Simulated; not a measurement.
# TeCu2Na2O5, r2SCAN: a self-consistent calculation at fixed positions

Program: an electronic-structure code (development build), plane waves with its own PAW datasets. The cell is a crystal's, with a point defect. It was generated, and needn't be a real material.

## Input

Lengths are in Å, energies in eV and positions fractional. Keys for the starting density, mixing and convergence are left out.

```yaml
crystal:
  lattice:
    - [2.747082, 4.254844, -0.129497]
    - [2.884683, -4.345349, 0.018123]
    - [2.465596, 0.054576, -5.41265]
  atoms:
    - { symbol: Te, position: [0.989198, 0.986548, 0.9771] }
    - { symbol: Cu, position: [0.660745, 0.339216, 0.995684], spin: 1.0 }
    - { symbol: Cu, position: [0.327875, 0.648003, 0.011819], spin: 1.0 }
    - { symbol: Na, position: [0.159669, 0.803967, 0.506565] }
    - { symbol: Na, position: [0.827246, 0.217341, 0.491009] }
    - { symbol: O, position: [0.375857, 0.044711, 0.788581] }
    - { symbol: O, position: [0.981805, 0.655989, 0.185867] }
    - { symbol: O, position: [0.628003, 0.962315, 0.227517] }
    - { symbol: O, position: [0.035099, 0.368519, 0.773235] }
    - { symbol: O, position: [0.238123, 0.242187, 0.181892] }
kpoints:
  mp_grid: { grid: [4, 4, 4], shift: [0.0, 0.0, 0.0] }
magnetization:
  spin_polarized: true
scf:
  occupations: { method: methfessel_paxton, width: 0.0325 }
hamiltonian:
  pseudopotentials: { kind: paw }
  xc: r2scan
basis:
  ecutwfc: 500
```

## Result

- Free energy: -26074.1326 eV per cell, -2607.4133 eV per atom (its zero depends on the PAW datasets)
- Energy extrapolated to zero smearing: -26074.1326 eV per cell
- Valence electrons: 102
- k-points at the start of the run: 36
- Spin: collinear
- Total spin moment of the cell: about 2.0 μB

Electrons near each atom are the smooth valence density's integral over a sphere (radii in Å: Te 1.40, Cu 1.40, Na 1.40, O 0.95). The spheres may overlap, only waves up to 11 Å⁻¹ are summed, and the values aren't ionic charges. The spin moments are the program's own, from other spheres that don't overlap.

| Atom | Electrons | Spin moment, μB |
|---|---|---|
| Te 1 | 14.96 | 0.04 |
| Cu 2 | 18.79 | 0.52 |
| Cu 3 | 18.96 | 0.53 |
| Na 4 | 8.47 | 0.00 |
| Na 5 | 8.52 | 0.00 |
| O 6 | 5.80 | 0.14 |
| O 7 | 5.85 | 0.14 |
| O 8 | 5.71 | 0.19 |
| O 9 | 5.74 | 0.15 |
| O 10 | 5.68 | 0.16 |

Long-wave Fourier components of the smooth valence density, as its integral over the cell times exp(-iG·r), in electrons:

| h k l | d, Å | Re | Im |
|---|---|---|---|
| 0 0 1 | 5.360 | 38.6 | -3.89 |
| 0 1 0 | 4.456 | 1.20 | -5.03 |
| 1 -1 0 | 4.296 | -17.9 | -1.26 |
| 1 0 0 | 4.288 | 6.08 | -5.13 |
| 0 1 1 | 4.270 | -4.35 | 0.29 |
| 1 0 1 | 4.233 | -7.44 | -0.54 |
| 1 -1 1 | 3.412 | 8.69 | -3.26 |
| 1 -1 -1 | 3.296 | 4.22 | 2.09 |
| 0 1 -1 | 2.943 | -15.8 | -1.27 |
| 1 0 -1 | 2.857 | -13.5 | -3.48 |
| 1 1 1 | 2.813 | 27.9 | 7.73 |
| 1 0 2 | 2.808 | -5.13 | 3.98 |
| 0 1 2 | 2.785 | -3.14 | 7.99 |
| 0 0 2 | 2.680 | 30.6 | -2.69 |

This state isn't known to be the ground state.
